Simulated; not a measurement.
# Ca2TiO3, LDA +U: a self-consistent calculation at fixed positions

Program: an electronic-structure code (development build), plane waves with its own PAW datasets. The cell is a crystal's, with a point defect. It was generated, and needn't be a real material.

## Input

Lengths are in Å, energies in eV and positions fractional. Keys for the starting density, mixing and convergence are left out.

```yaml
crystal:
  lattice:
    - [-0.038702, 3.683943, -0.0499]
    - [3.770089, -0.038702, 0.069136]
    - [1.751629, 1.904948, -6.206433]
  atoms:
    - { symbol: Ca, position: [0.36457, 0.417715, 0.280082] }
    - { symbol: Ca, position: [0.623019, 0.586965, 0.720368] }
    - { symbol: Ti, position: [0.058488, 0.020933, 0.985964], spin: 1.0 }
    - { symbol: O, position: [0.508264, 0.949316, 0.02341] }
    - { symbol: O, position: [0.141393, 0.120214, 0.665524] }
    - { symbol: O, position: [0.877734, 0.82664, 0.303208] }
kpoints:
  mp_grid: { grid: [5, 5, 3], shift: [0.5, 0.0, 0.5] }
magnetization:
  spin_polarized: true
scf:
  occupations: { method: fermi_dirac }
hamiltonian:
  pseudopotentials: { kind: paw }
  xc: lda
  hubbard:
    projectors: all-electron-ortho-atomic
    sites: [{ species: Ti, l: d, u_eff: 5.52 }]
    double_counting: amf
basis:
  ecutwfc: 420
```

## Result

- Free energy: -7670.3184 eV per cell, -1278.3864 eV per atom (its zero depends on the PAW datasets)
- Energy extrapolated to zero smearing: -7670.3183 eV per cell
- Valence electrons: 50
- k-points at the start of the run: 38
- Spin: collinear, with every site's spin moment under 0.01 μB

Electrons near each atom are the smooth valence density's integral over a sphere (radii in Å: Ca 1.40, Ti 1.40, O 0.95). The spheres may overlap, only waves up to 11 Å⁻¹ are summed, and the values aren't ionic charges.

| Atom | Electrons |
|---|---|
| Ca 1 | 8.58 |
| Ca 2 | 8.46 |
| Ti 3 | 12.07 |
| O 4 | 5.82 |
| O 5 | 5.59 |
| O 6 | 5.61 |

Eigenvalues of the Hubbard occupation matrices (spin up; spin down):

- Ti 3 3d: 0.10 0.12 0.16 0.28 0.73; 0.10 0.12 0.16 0.28 0.74

Long-wave Fourier components of the smooth valence density, as its integral over the cell times exp(-iG·r), in electrons:

| h k l | d, Å | Re | Im |
|---|---|---|---|
| 0 0 1 | 6.211 | 8.11 | -0.44 |
| 0 1 0 | 3.642 | 7.69 | 1.71 |
| 0 1 1 | 3.570 | 13.2 | 1.84 |
| 1 0 1 | 3.556 | -0.48 | -1.47 |
| 1 0 0 | 3.506 | 0.79 | -3.51 |
| 0 0 2 | 3.106 | -4.76 | -1.09 |
| 0 1 -1 | 2.838 | 9.08 | -0.23 |
| 1 0 2 | 2.788 | 3.92 | -0.72 |
| 0 1 2 | 2.738 | 13.3 | -2.78 |
| 1 0 -1 | 2.717 | 2.73 | -1.88 |
| 1 -1 0 | 2.660 | 20.2 | -1.35 |
| 1 1 1 | 2.607 | 18.6 | -1.22 |
| 1 -1 1 | 2.486 | -0.38 | 1.58 |
| 1 1 0 | 2.410 | 2.18 | -3.89 |

This state isn't known to be the ground state.
